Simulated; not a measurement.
# O2C2N4H8, PBE: a self-consistent calculation at fixed positions

Program: an electronic-structure code (development build), plane waves with its own PAW datasets. The cell is a slab in vacuum. It was generated, and needn't be a real material.

## Input

Lengths are in Å, energies in eV and positions fractional. Keys for the starting density, mixing and convergence are left out.

```yaml
crystal:
  lattice:
    - [4.83522, 0.0, 0.0]
    - [0.211527, -5.620324, 0.0]
    - [0.0, 0.0, 17.387472]
  atoms:
    - { symbol: O, position: [0.395446, 0.011983, 0.233586] }
    - { symbol: O, position: [0.585553, 0.504499, 0.079103] }
    - { symbol: C, position: [0.650815, 0.016258, 0.234957] }
    - { symbol: C, position: [0.316076, 0.505478, 0.078617] }
    - { symbol: "N", position: [0.802483, 0.87778, 0.279092] }
    - { symbol: "N", position: [0.174659, 0.366416, 0.033968] }
    - { symbol: "N", position: [0.797813, 0.165371, 0.189189] }
    - { symbol: "N", position: [0.168552, 0.657686, 0.120475] }
    - { symbol: H, position: [0.732784, 0.731209, 0.002988] }
    - { symbol: H, position: [0.249529, 0.258663, 0.307017] }
    - { symbol: H, position: [0.698185, 0.268834, 0.14896] }
    - { symbol: H, position: [0.272194, 0.781727, 0.158237] }
    - { symbol: H, position: [0.04413, 0.921708, 0.27227] }
    - { symbol: H, position: [0.906421, 0.406651, 0.047439] }
    - { symbol: H, position: [0.068793, 0.122272, 0.202938] }
    - { symbol: H, position: [0.921384, 0.607921, 0.10845] }
kpoints:
  mp_grid: { grid: [4, 3, 1], shift: [0.5, 0.0, 0.0] }
magnetization:
  spin_polarized: false
scf:
  occupations: { method: fermi_dirac }
  lower_state_search: "off"
hamiltonian:
  pseudopotentials: { kind: paw }
  xc: pbe
basis:
  ecutwfc: 420
```

## Result

- Free energy: -3287.7048 eV per cell, -205.4816 eV per atom (its zero depends on the PAW datasets)
- Energy extrapolated to zero smearing: -3287.5628 eV per cell
- Valence electrons: 48
- k-points at the start of the run: 6
- Spin: not polarised

Electrons near each atom are the smooth valence density's integral over a sphere (radii in Å: O 0.95, C 1.06, N 1.02, H 0.66). The spheres may overlap, only waves up to 11 Å⁻¹ are summed, and the values aren't ionic charges.

| Atom | Electrons |
|---|---|
| O 1 | 5.94 |
| O 2 | 5.84 |
| C 3 | 5.78 |
| C 4 | 5.63 |
| N 5 | 5.16 |
| N 6 | 5.06 |
| N 7 | 5.32 |
| N 8 | 5.40 |
| H 9 | 0.39 |
| H 10 | 0.40 |
| H 11 | 0.94 |
| H 12 | 0.81 |
| H 13 | 0.69 |
| H 14 | 0.60 |
| H 15 | 0.54 |
| H 16 | 0.62 |

Long-wave Fourier components of the smooth valence density, as its integral over the cell times exp(-iG·r), in electrons:

| h k l | d, Å | Re | Im |
|---|---|---|---|
| 0 0 1 | 17.387 | 22.6 | -33.7 |
| 0 0 2 | 8.694 | -8.44 | -20.8 |
| 0 0 3 | 5.796 | -2.95 | -0.90 |
| 0 1 0 | 5.620 | -0.08 | -0.96 |
| 0 1 1 | 5.348 | -12.0 | -9.84 |
| 0 1 -1 | 5.348 | -12.4 | 6.20 |
| 1 0 0 | 4.832 | -2.68 | 0.02 |
| 0 1 2 | 4.720 | -22.6 | 8.01 |
| 0 1 -2 | 4.720 | -20.5 | -10.3 |
| 1 0 1 | 4.655 | 1.84 | -1.79 |
| 1 0 -1 | 4.655 | -3.89 | -6.84 |
| 0 0 4 | 4.347 | 6.38 | -7.03 |
| 1 0 2 | 4.223 | -1.34 | -5.46 |
| 1 0 -2 | 4.223 | 4.76 | -9.00 |

This state isn't known to be the ground state.
